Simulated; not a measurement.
# OCH3, B3LYP5: a self-consistent calculation at fixed positions

Program: an electronic-structure code (development build), plane waves with its own PAW datasets. The system is an isolated atom, molecule or cluster in a periodic box.

## Input

Lengths are in Å, energies in eV and positions fractional. Keys for the starting density, mixing and convergence are left out.

```yaml
crystal:
  lattice:
    - [9.889769, 0.0, 0.0]
    - [0.0, 9.7732, 0.0]
    - [0.0, 0.0, 10.61347]
  atoms:
    - { symbol: O, position: [0.421685168, 0.573990886, 0.416525334], spin: 1.0 }
    - { symbol: C, position: [0.484670695, 0.503444745, 0.514207734], spin: 0.0 }
    - { symbol: H, position: [0.578314832, 0.455858359, 0.477339609], spin: 0.0 }
    - { symbol: H, position: [0.517484604, 0.572270673, 0.583474666], spin: 0.0 }
    - { symbol: H, position: [0.426614819, 0.426009114, 0.552531411], spin: 0.0 }
kpoints:
  mp_grid: { grid: [1, 1, 1], shift: [0, 0, 0] }
magnetization:
  spin_polarized: true
scf:
  occupations: { method: gaussian, width: 0.0143 }
hamiltonian:
  pseudopotentials: { kind: paw }
  xc: b3lyp5
basis:
  ecutwfc: 420
```

## Result

- Free energy: -865.6945 eV per cell, -173.1389 eV per atom (its zero depends on the PAW datasets)
- Valence electrons: 13
- k-points at the start of the run: 1
- Spin: collinear
- Total spin moment of the cell: about 1.0 μB

Electrons near each atom are the smooth valence density's integral over a sphere (radii in Å: O 0.95, C 1.06, H 0.66). The spheres may overlap, only waves up to 11 Å⁻¹ are summed, and the values aren't ionic charges. The spin moments are the program's own, from other spheres that don't overlap.

| Atom | Electrons | Spin moment, μB |
|---|---|---|
| O 1 | 5.57 | 0.55 |
| C 2 | 4.91 | 0.00 |
| H 3 | 0.84 | 0.04 |
| H 4 | 0.93 | 0.02 |
| H 5 | 0.97 | 0.00 |

Long-wave Fourier components of the smooth valence density, as its integral over the cell times exp(-iG·r), in electrons:

| h k l | d, Å | Re | Im |
|---|---|---|---|
| 0 0 1 | 10.614 | -11.5 | -2.08 |
| 1 0 0 | 9.890 | -11.5 | -3.10 |
| 0 1 0 | 9.773 | -11.6 | 2.53 |
| 1 0 1 | 7.236 | 9.01 | 4.28 |
| 1 0 -1 | 7.236 | 11.5 | 0.94 |
| 0 1 1 | 7.189 | 11.6 | -0.31 |
| 0 1 -1 | 7.189 | 9.07 | -3.81 |
| 1 1 0 | 6.952 | 11.4 | 0.48 |
| 1 -1 0 | 6.952 | 9.19 | 4.87 |
| 1 1 1 | 5.815 | -10.1 | -2.55 |
| 1 1 -1 | 5.815 | -10.2 | 1.62 |
| 1 -1 1 | 5.815 | -6.15 | -4.75 |
| 1 -1 -1 | 5.815 | -10.4 | -3.34 |
| 0 0 2 | 5.307 | 7.83 | 3.20 |

This state isn't known to be the ground state.
